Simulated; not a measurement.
# Ru2Al2, a composed functional: a self-consistent calculation at fixed positions

Program: an electronic-structure code (development build), plane waves with its own PAW datasets. The cell is strained, with displaced atoms. It was generated, and needn't be a real material.

## Input

Lengths are in Å, energies in eV and positions fractional. Keys for the starting density, mixing and convergence are left out.

```yaml
crystal:
  lattice:
    - [3.027916, -0.022036, -3.027082]
    - [-0.013761, 2.990284, 0.008276]
    - [2.993984, -0.005485, 2.99315]
  atoms:
    - { symbol: Ru, position: [0.020608, 0.510136, 0.514671] }
    - { symbol: Ru, position: [0.498179, 0.505569, 0.990122] }
    - { symbol: Al, position: [0.001489, 0.975813, 0.018552] }
    - { symbol: Al, position: [0.509486, 0.954845, 0.514289] }
kpoints:
  mp_grid: { grid: [4, 6, 4], shift: [0.5, 0.0, 0.5] }
magnetization:
  spin_polarized: false
scf:
  occupations: { method: fermi_dirac, width: 0.0836 }
  lower_state_search: "off"
hamiltonian:
  pseudopotentials: { kind: paw }
  xc: { exchange: { pbe: 0.5, b88: 0.5 }, correlation: pbesol }
basis:
  ecutwfc: 420
```

## Result

- Free energy: -12874.1391 eV per cell, -3218.5348 eV per atom (its zero depends on the PAW datasets)
- Energy extrapolated to zero smearing: -12874.0890 eV per cell
- Valence electrons: 38
- k-points at the start of the run: 48
- Spin: not polarised

Electrons near each atom are the smooth valence density's integral over a sphere (radii in Å: Ru 1.40, Al 1.40). The spheres may overlap, only waves up to 11 Å⁻¹ are summed, and the values aren't ionic charges.

| Atom | Electrons |
|---|---|
| Ru 1 | 15.41 |
| Ru 2 | 15.41 |
| Al 3 | 2.63 |
| Al 4 | 2.68 |

Long-wave Fourier components of the smooth valence density, as its integral over the cell times exp(-iG·r), in electrons:

| h k l | d, Å | Re | Im |
|---|---|---|---|
| 1 0 0 | 4.281 | -0.10 | -1.68 |
| 0 0 1 | 4.234 | 0.02 | 1.88 |
| 1 0 1 | 3.011 | -18.2 | 1.26 |
| 1 0 -1 | 3.010 | -18.4 | 0.97 |
| 0 1 0 | 2.990 | -18.3 | 1.26 |
| 1 -1 0 | 2.463 | 0.02 | 0.91 |
| 0 1 -1 | 2.445 | 0.05 | 0.95 |
| 1 1 0 | 2.440 | 0.15 | 1.28 |
| 0 1 1 | 2.439 | -0.09 | -1.44 |
| 2 0 0 | 2.141 | 12.5 | -1.49 |
| 1 -1 1 | 2.131 | 12.5 | -0.28 |
| 1 -1 -1 | 2.127 | 12.6 | 0.08 |
| 0 0 2 | 2.117 | 12.3 | -0.35 |
| 1 1 -1 | 2.116 | 12.3 | -1.20 |

This state isn't known to be the ground state.
